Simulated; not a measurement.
# NiSbY, PBE with spin-orbit coupling: a self-consistent calculation at fixed positions

Program: an electronic-structure code (development build), plane waves with its own PAW datasets. The cell is a known structure type with other elements put in, then strained and with its atoms displaced. It was generated, and needn't be a real material.

## Input

Lengths are in Å, energies in eV and positions fractional. Keys for the starting density, mixing and convergence are left out.

```yaml
crystal:
  lattice:
    - [-0.027858, 3.091414, 3.087921]
    - [3.04462, 0.003241, 3.056823]
    - [3.058222, 3.073917, -0.010361]
  atoms:
    - { symbol: Ni, position: [0.255589, 0.262578, 0.255686], spin: 2, spin_axis: [0.70529, 0.70891, -0.00239] }
    - { symbol: Sb, position: [0.00994, 0.009389, 0.004532] }
    - { symbol: "Y", position: [0.497555, 0.490701, 0.493695] }
kpoints:
  mp_grid: { grid: [5, 5, 5], shift: [0.5, 0.0, 0.0] }
magnetization:
  noncollinear: true
  spin_orbit: true
scf:
  occupations: { method: fermi_dirac, width: 0.1042 }
hamiltonian:
  pseudopotentials: { kind: paw_fr }
  xc: pbe
basis:
  ecutwfc: 420
```

## Result

- Free energy: -16178.7033 eV per cell, -5392.9011 eV per atom (its zero depends on the PAW datasets)
- Energy extrapolated to zero smearing: -16178.7008 eV per cell
- Valence electrons: 44
- k-points at the start of the run: 125
- Spin: spinor wavefunctions, with every site's spin moment under 0.01 μB

Electrons near each atom are the smooth valence density's integral over a sphere (radii in Å: Ni 1.38, Sb 1.40, Y 1.40). The spheres may overlap, only waves up to 11 Å⁻¹ are summed, and the values aren't ionic charges.

| Atom | Electrons |
|---|---|
| Ni 1 | 17.99 |
| Sb 2 | 13.39 |
| Y 3 | 9.17 |

Long-wave Fourier components of the smooth valence density, as the integral over the cell of the density times exp(-iG·r), in electrons:

| h k l | d, Å | Re | Im |
|---|---|---|---|
| 1 0 0 | 3.580 | 3.27 | -15.5 |
| 0 0 1 | 3.553 | 3.27 | -15.3 |
| 1 1 1 | 3.537 | 5.95 | 12.3 |
| 0 1 0 | 3.532 | 2.62 | -15.6 |
| 1 0 1 | 3.081 | 0.70 | 0.46 |
| 1 1 0 | 3.077 | 0.71 | 0.88 |
| 0 1 1 | 3.065 | 0.70 | 1.32 |
| 1 0 -1 | 2.186 | 21.1 | -0.29 |
| 2 1 1 | 2.185 | 20.6 | -3.01 |
| 1 -1 0 | 2.178 | 21.0 | 0.33 |
| 0 1 -1 | 2.170 | 20.9 | -0.62 |
| 1 1 2 | 2.168 | 20.5 | -2.71 |
| 1 2 1 | 2.157 | 20.2 | -3.30 |
| 2 1 0 | 1.866 | 4.28 | 8.48 |

This state isn't known to be the ground state.
